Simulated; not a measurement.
# O2Ru2As2Al2, LDA: a self-consistent calculation at fixed positions

Program: an electronic-structure code (development build), plane waves with its own PAW datasets. The cell is a known structure type with other elements put in, at an estimated volume. It was generated, and needn't be a real material.

## Input

Lengths are in Å, energies in eV and positions fractional. Keys for the starting density, mixing and convergence are left out.

```yaml
crystal:
  lattice:
    - [3.774342, 0.0, 0.0]
    - [0.0, 3.774342, 0.0]
    - [0.0, 0.0, 7.567642]
  atoms:
    - { symbol: O, position: [0.25, 0.25, 0.13338] }
    - { symbol: O, position: [0.75, 0.75, 0.86662] }
    - { symbol: Ru, position: [0.75, 0.25, 0.5] }
    - { symbol: Ru, position: [0.25, 0.75, 0.5] }
    - { symbol: As, position: [0.25, 0.25, 0.6664] }
    - { symbol: As, position: [0.75, 0.75, 0.3336] }
    - { symbol: Al, position: [0.75, 0.25, 0.0] }
    - { symbol: Al, position: [0.25, 0.75, 0.0] }
kpoints:
  mp_grid: { grid: [5, 5, 3], shift: [0.0, 0.0, 0.0] }
magnetization:
  spin_polarized: false
scf:
  occupations: { method: methfessel_paxton, width: 0.0133 }
  lower_state_search: "off"
hamiltonian:
  pseudopotentials: { kind: paw }
  xc: lda
basis:
  ecutwfc: 420
```

## Result

- Free energy: -23198.3432 eV per cell, -2899.7929 eV per atom (its zero depends on the PAW datasets)
- Energy extrapolated to zero smearing: -23198.3432 eV per cell
- Valence electrons: 80
- k-points at the start of the run: 12
- Spin: not polarised

Electrons near each atom are the smooth valence density's integral over a sphere (radii in Å: O 0.95, Ru 1.40, As 1.40, Al 1.40). The spheres may overlap, only waves up to 11 Å⁻¹ are summed, and the values aren't ionic charges.

| Atom | Electrons |
|---|---|
| O 1 | 5.55 |
| O 2 | 5.55 |
| Ru 3 | 15.97 |
| Ru 4 | 15.97 |
| As 5 | 15.07 |
| As 6 | 15.07 |
| Al 7 | 2.25 |
| Al 8 | 2.25 |

Long-wave Fourier components of the smooth valence density, as its integral over the cell times exp(-iG·r), in electrons:

| h k l | d, Å | Re | Im |
|---|---|---|---|
| 0 0 1 | 7.568 | -31.2 | 0.00 |
| 0 0 2 | 3.784 | 12.4 | 0.00 |
| 0 1 1 | 3.378 | 11.7 | 0.00 |
| 0 1 -1 | 3.378 | -11.7 | 0.00 |
| 1 0 1 | 3.378 | 11.7 | 0.00 |
| 1 0 -1 | 3.378 | -11.7 | 0.00 |
| 0 1 2 | 2.672 | -24.2 | 0.00 |
| 0 1 -2 | 2.672 | 24.2 | 0.00 |
| 1 0 2 | 2.672 | -24.2 | 0.00 |
| 1 0 -2 | 2.672 | 24.2 | 0.00 |
| 1 1 0 | 2.669 | -9.19 | 0.00 |
| 1 -1 0 | 2.669 | 9.19 | 0.00 |
| 0 0 3 | 2.522 | -4.26 | 0.00 |
| 1 1 1 | 2.517 | -12.3 | 0.00 |

This state isn't known to be the ground state.
